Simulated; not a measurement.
# Cs4Sb2Ag2Cl12, r2SCAN: a self-consistent calculation at fixed positions

Program: an electronic-structure code (development build), plane waves with its own PAW datasets. The cell is disordered. It was generated, and needn't be a real material.

## Input

Lengths are in Å, energies in eV and positions fractional. Keys for the starting density, mixing and convergence are left out.

```yaml
crystal:
  lattice:
    - [8.841847, 0.723442, -0.940867]
    - [0.088489, 9.136832, 0.042307]
    - [0.009802, 0.565083, 7.680674]
  atoms:
    - { symbol: Cs, position: [0.824557, 0.945286, 0.391477] }
    - { symbol: Cs, position: [0.408735, 0.511439, 0.614603] }
    - { symbol: Cs, position: [0.91428, 0.747052, 0.927058] }
    - { symbol: Cs, position: [0.091627, 0.158426, 0.776194] }
    - { symbol: Sb, position: [0.545278, 0.856538, 0.683726] }
    - { symbol: Sb, position: [0.758273, 0.386468, 0.912873] }
    - { symbol: Ag, position: [0.910221, 0.402182, 0.283118] }
    - { symbol: Ag, position: [0.514658, 0.143266, 0.822682] }
    - { symbol: Cl, position: [0.332276, 0.749131, 0.246964] }
    - { symbol: Cl, position: [0.434795, 0.086352, 0.172636] }
    - { symbol: Cl, position: [0.263526, 0.236669, 0.397046] }
    - { symbol: Cl, position: [0.546616, 0.282507, 0.331791] }
    - { symbol: Cl, position: [0.173167, 0.472045, 0.934886] }
    - { symbol: Cl, position: [0.239182, 0.863286, 0.585196] }
    - { symbol: Cl, position: [0.305789, 0.744888, 0.921359] }
    - { symbol: Cl, position: [0.740488, 0.295234, 0.579219] }
    - { symbol: Cl, position: [0.022025, 0.595859, 0.557383] }
    - { symbol: Cl, position: [0.573245, 0.881356, 0.041335] }
    - { symbol: Cl, position: [0.420985, 0.350923, 0.037078] }
    - { symbol: Cl, position: [0.19934, 0.997663, 0.283303] }
kpoints:
  mp_grid: { grid: [2, 2, 3], shift: [0.5, 0.5, 0.5] }
magnetization:
  spin_polarized: false
scf:
  occupations: { method: fermi_dirac, width: 0.0282 }
  lower_state_search: "off"
hamiltonian:
  pseudopotentials: { kind: paw }
  xc: r2scan
basis:
  ecutwfc: 500
```

## Result

- Free energy: -63957.2022 eV per cell, -3197.8601 eV per atom (its zero depends on the PAW datasets)
- Energy extrapolated to zero smearing: -63957.1773 eV per cell
- Valence electrons: 188
- k-points at the start of the run: 6
- Spin: not polarised

Electrons near each atom are the smooth valence density's integral over a sphere (radii in Å: Cs 1.40, Sb 1.40, Ag 1.40, Cl 1.28). The spheres may overlap, only waves up to 11 Å⁻¹ are summed, and the values aren't ionic charges.

| Atom | Electrons |
|---|---|
| Cs 1 | 6.67 |
| Cs 2 | 6.71 |
| Cs 3 | 6.69 |
| Cs 4 | 6.69 |
| Sb 5 | 12.84 |
| Sb 6 | 12.87 |
| Ag 7 | 17.76 |
| Ag 8 | 17.87 |
| Cl 9 | 6.09 |
| Cl 10 | 6.23 |
| Cl 11 | 6.14 |
| Cl 12 | 6.17 |
| Cl 13 | 6.17 |
| Cl 14 | 6.12 |
| Cl 15 | 6.11 |
| Cl 16 | 6.16 |
| Cl 17 | 6.17 |
| Cl 18 | 6.19 |
| Cl 19 | 6.15 |
| Cl 20 | 6.13 |

Long-wave Fourier components of the smooth valence density, as its integral over the cell times exp(-iG·r), in electrons:

| h k l | d, Å | Re | Im |
|---|---|---|---|
| 0 1 0 | 9.065 | 0.46 | -21.1 |
| 1 0 0 | 8.835 | -23.4 | -0.66 |
| 0 0 1 | 7.635 | 7.08 | 12.2 |
| 1 1 0 | 6.664 | -14.1 | -6.55 |
| 0 1 1 | 6.109 | -11.3 | 3.18 |
| 1 0 -1 | 6.105 | -7.97 | 25.3 |
| 1 -1 0 | 6.037 | -44.0 | -15.6 |
| 0 1 -1 | 5.603 | 3.50 | -12.1 |
| 1 0 1 | 5.496 | -15.8 | -17.9 |
| 1 -1 -1 | 5.068 | -2.53 | -5.16 |
| 1 1 -1 | 5.059 | 5.61 | 6.65 |
| 1 1 1 | 4.983 | -18.8 | 5.51 |
| 0 2 0 | 4.533 | -9.38 | 30.3 |
| 1 -1 1 | 4.460 | -10.0 | -9.78 |

This state isn't known to be the ground state.
